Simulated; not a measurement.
# Ga2Sn4, PBE: a self-consistent calculation at fixed positions

Program: an electronic-structure code (development build), plane waves with its own PAW datasets. The cell is a known structure type with other elements put in, at an estimated volume. It was generated, and needn't be a real material.

## Input

Lengths are in Å, energies in eV and positions fractional. Keys for the starting density, mixing and convergence are left out.

```yaml
crystal:
  lattice:
    - [4.131765, 0.0, 0.0]
    - [2.065882, -8.124049, 0.0]
    - [0.0, 0.0, -4.093213]
  atoms:
    - { symbol: Ga, position: [0.106, 0.788, 0.75] }
    - { symbol: Ga, position: [0.894, 0.212, 0.25] }
    - { symbol: Sn, position: [0.75, 0.5, 0.75] }
    - { symbol: Sn, position: [0.25, 0.5, 0.25] }
    - { symbol: Sn, position: [0.441, 0.118, 0.75] }
    - { symbol: Sn, position: [0.559, 0.882, 0.25] }
kpoints:
  mp_grid: { grid: [5, 3, 5], shift: [0.0, 0.5, 0.5] }
magnetization:
  spin_polarized: false
scf:
  occupations: { method: cold, width: 0.0695 }
  lower_state_search: "off"
hamiltonian:
  pseudopotentials: { kind: paw }
  xc: pbe
basis:
  ecutwfc: 420
```

## Result

- Free energy: -31661.6353 eV per cell, -5276.9392 eV per atom (its zero depends on the PAW datasets)
- Energy extrapolated to zero smearing: -31661.6343 eV per cell
- Valence electrons: 82
- k-points at the start of the run: 24
- Spin: not polarised

Electrons near each atom are the smooth valence density's integral over a sphere (radii in Å: Ga 1.40, Sn 1.40). The spheres may overlap, only waves up to 11 Å⁻¹ are summed, and the values aren't ionic charges.

| Atom | Electrons |
|---|---|
| Ga 1 | 11.84 |
| Ga 2 | 11.84 |
| Sn 3 | 12.32 |
| Sn 4 | 12.32 |
| Sn 5 | 12.28 |
| Sn 6 | 12.28 |

Long-wave Fourier components of the smooth valence density, as its integral over the cell times exp(-iG·r), in electrons:

| h k l | d, Å | Re | Im |
|---|---|---|---|
| 0 1 0 | 8.124 | -0.92 | 0.00 |
| 0 2 0 | 4.062 | 3.43 | 0.00 |
| 1 0 0 | 4.004 | -2.35 | 0.00 |
| 1 1 0 | 4.004 | -2.36 | 0.00 |
| 0 1 1 | 3.655 | -6.63 | 0.00 |
| 0 1 -1 | 3.655 | 6.63 | 0.00 |
| 1 2 0 | 3.285 | -15.7 | 0.00 |
| 1 -1 0 | 3.285 | -15.7 | 0.00 |
| 0 2 1 | 2.883 | 7.49 | 0.00 |
| 0 2 -1 | 2.883 | -7.49 | 0.00 |
| 1 0 1 | 2.862 | 0.97 | 0.00 |
| 1 0 -1 | 2.862 | -0.97 | 0.00 |
| 1 1 1 | 2.862 | -0.96 | 0.00 |
| 1 1 -1 | 2.862 | 0.96 | 0.00 |

This state isn't known to be the ground state.
